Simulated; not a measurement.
# PdGa2Li, PBE: a self-consistent calculation at fixed positions

Program: an electronic-structure code (development build), plane waves with its own PAW datasets. The cell is a known structure type with other elements put in, then strained and with its atoms displaced. It was generated, and needn't be a real material.

## Input

Lengths are in Å, energies in eV and positions fractional. Keys for the starting density, mixing and convergence are left out.

```yaml
crystal:
  lattice:
    - [0.012719, 3.038051, 3.005317]
    - [3.104123, -0.011431, 3.029466]
    - [3.103794, 3.061871, -0.011102]
  atoms:
    - { symbol: Pd, position: [0.531042, 0.500923, 0.499702] }
    - { symbol: Ga, position: [0.229814, 0.234442, 0.2745] }
    - { symbol: Ga, position: [0.794447, 0.770939, 0.706797] }
    - { symbol: Li, position: [0.95209, 0.977827, 0.065752] }
kpoints:
  mp_grid: { grid: [5, 5, 5], shift: [0.0, 0.5, 0.0] }
magnetization:
  spin_polarized: false
scf:
  occupations: { method: fermi_dirac, width: 0.028 }
  lower_state_search: "off"
hamiltonian:
  pseudopotentials: { kind: paw }
  xc: pbe
basis:
  ecutwfc: 420
```

## Result

- Free energy: -14745.2848 eV per cell, -3686.3212 eV per atom (its zero depends on the PAW datasets)
- Energy extrapolated to zero smearing: -14745.2836 eV per cell
- Valence electrons: 47
- k-points at the start of the run: 63
- Spin: not polarised

Electrons near each atom are the smooth valence density's integral over a sphere (radii in Å: Pd 1.40, Ga 1.40, Li 1.40). The spheres may overlap, only waves up to 11 Å⁻¹ are summed, and the values aren't ionic charges.

| Atom | Electrons |
|---|---|
| Pd 1 | 17.50 |
| Ga 2 | 12.16 |
| Ga 3 | 12.14 |
| Li 4 | 3.12 |

Long-wave Fourier components of the smooth valence density, as its integral over the cell times exp(-iG·r), in electrons:

| h k l | d, Å | Re | Im |
|---|---|---|---|
| 0 1 0 | 3.546 | -8.80 | 0.33 |
| 0 0 1 | 3.545 | -15.4 | -1.13 |
| 1 1 1 | 3.527 | -12.8 | 2.73 |
| 1 0 0 | 3.508 | -6.87 | 2.87 |
| 0 1 1 | 3.098 | -4.58 | -1.36 |
| 1 0 1 | 3.055 | -4.85 | -2.18 |
| 1 1 0 | 3.023 | -4.06 | 0.10 |
| 1 1 2 | 2.180 | 24.2 | -1.84 |
| 1 -1 0 | 2.171 | 24.2 | -2.17 |
| 1 2 1 | 2.168 | 23.9 | -2.15 |
| 0 1 -1 | 2.162 | 23.3 | -0.31 |
| 1 0 -1 | 2.159 | 22.4 | -2.41 |
| 2 1 1 | 2.136 | 22.6 | -4.13 |
| 1 2 2 | 1.864 | -4.93 | 0.96 |

This state isn't known to be the ground state.
